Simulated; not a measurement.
# P12, r2SCAN: a self-consistent calculation at fixed positions

Program: an electronic-structure code (development build), plane waves with its own PAW datasets. The cell is a slab in vacuum. It was generated, and needn't be a real material.

## Input

Lengths are in Å, energies in eV and positions fractional. Keys for the starting density, mixing and convergence are left out.

```yaml
crystal:
  lattice:
    - [4.132208, 0.0, 0.0]
    - [-0.011483, -3.216001, 0.0]
    - [0.0, 0.0, 30.62711341]
  atoms:
    - { symbol: P, position: [0.897853, 0.985034, 0.27753187] }
    - { symbol: P, position: [0.908827, 0.469072, 0.45008527] }
    - { symbol: P, position: [0.904007, 0.990388, 0.61772183] }
    - { symbol: P, position: [0.592519, 0.517906, 0.28043799] }
    - { symbol: P, position: [0.585313, 0.01432, 0.45243166] }
    - { symbol: P, position: [0.567595, 0.51776, 0.61773766] }
    - { symbol: P, position: [0.083962, 0.460289, 0.38017583] }
    - { symbol: P, position: [0.046647, 0.993484, 0.55295413] }
    - { symbol: P, position: [0.060182, 0.482993, 0.71938209] }
    - { symbol: P, position: [0.372038, 0.985687, 0.38180006] }
    - { symbol: P, position: [0.377886, 0.503648, 0.55080264] }
    - { symbol: P, position: [0.386632, 0.981256, 0.72246813] }
kpoints:
  mp_grid: { grid: [4, 6, 1], shift: [0.0, 0.0, 0.0] }
magnetization:
  spin_polarized: false
scf:
  occupations: { method: fermi_dirac }
  lower_state_search: "off"
hamiltonian:
  pseudopotentials: { kind: paw }
  xc: r2scan
efield:
  axis: 3
  dipole_correction: true
basis:
  ecutwfc: 500
```

## Result

- Free energy: -9105.9660 eV per cell, -758.8305 eV per atom (its zero depends on the PAW datasets)
- Energy extrapolated to zero smearing: -9105.9392 eV per cell
- Valence electrons: 60
- k-points at the start of the run: 14
- Spin: not polarised

Electrons near each atom are the smooth valence density's integral over a sphere (radii in Å: P 1.39). The spheres may overlap, only waves up to 11 Å⁻¹ are summed, and the values aren't ionic charges.

| Atom | Electrons |
|---|---|
| P 1 | 4.84 |
| P 2 | 5.05 |
| P 3 | 5.16 |
| P 4 | 4.84 |
| P 5 | 4.99 |
| P 6 | 5.03 |
| P 7 | 5.25 |
| P 8 | 5.19 |
| P 9 | 4.69 |
| P 10 | 5.20 |
| P 11 | 5.05 |
| P 12 | 4.69 |

Long-wave Fourier components of the smooth valence density, as its integral over the cell times exp(-iG·r), in electrons:

| h k l | d, Å | Re | Im |
|---|---|---|---|
| 0 0 1 | 30.627 | -36.9 | 0.13 |
| 0 0 2 | 15.314 | -0.89 | -0.30 |
| 0 0 3 | 10.209 | 10.0 | 0.45 |
| 0 0 4 | 7.657 | 1.10 | -0.45 |
| 0 0 5 | 6.125 | 0.75 | 0.23 |
| 0 0 6 | 5.104 | -14.0 | 0.16 |
| 0 0 7 | 4.375 | 13.0 | -0.59 |
| 1 0 0 | 4.132 | 1.24 | -0.16 |
| 1 0 1 | 4.095 | 2.91 | 0.52 |
| 1 0 -1 | 4.095 | -4.48 | -0.07 |
| 1 0 2 | 3.990 | 0.56 | -0.18 |
| 1 0 -2 | 3.990 | -0.54 | -0.02 |
| 1 0 3 | 3.830 | -4.88 | -0.76 |
| 1 0 -3 | 3.830 | 5.33 | -0.20 |

This state isn't known to be the ground state.
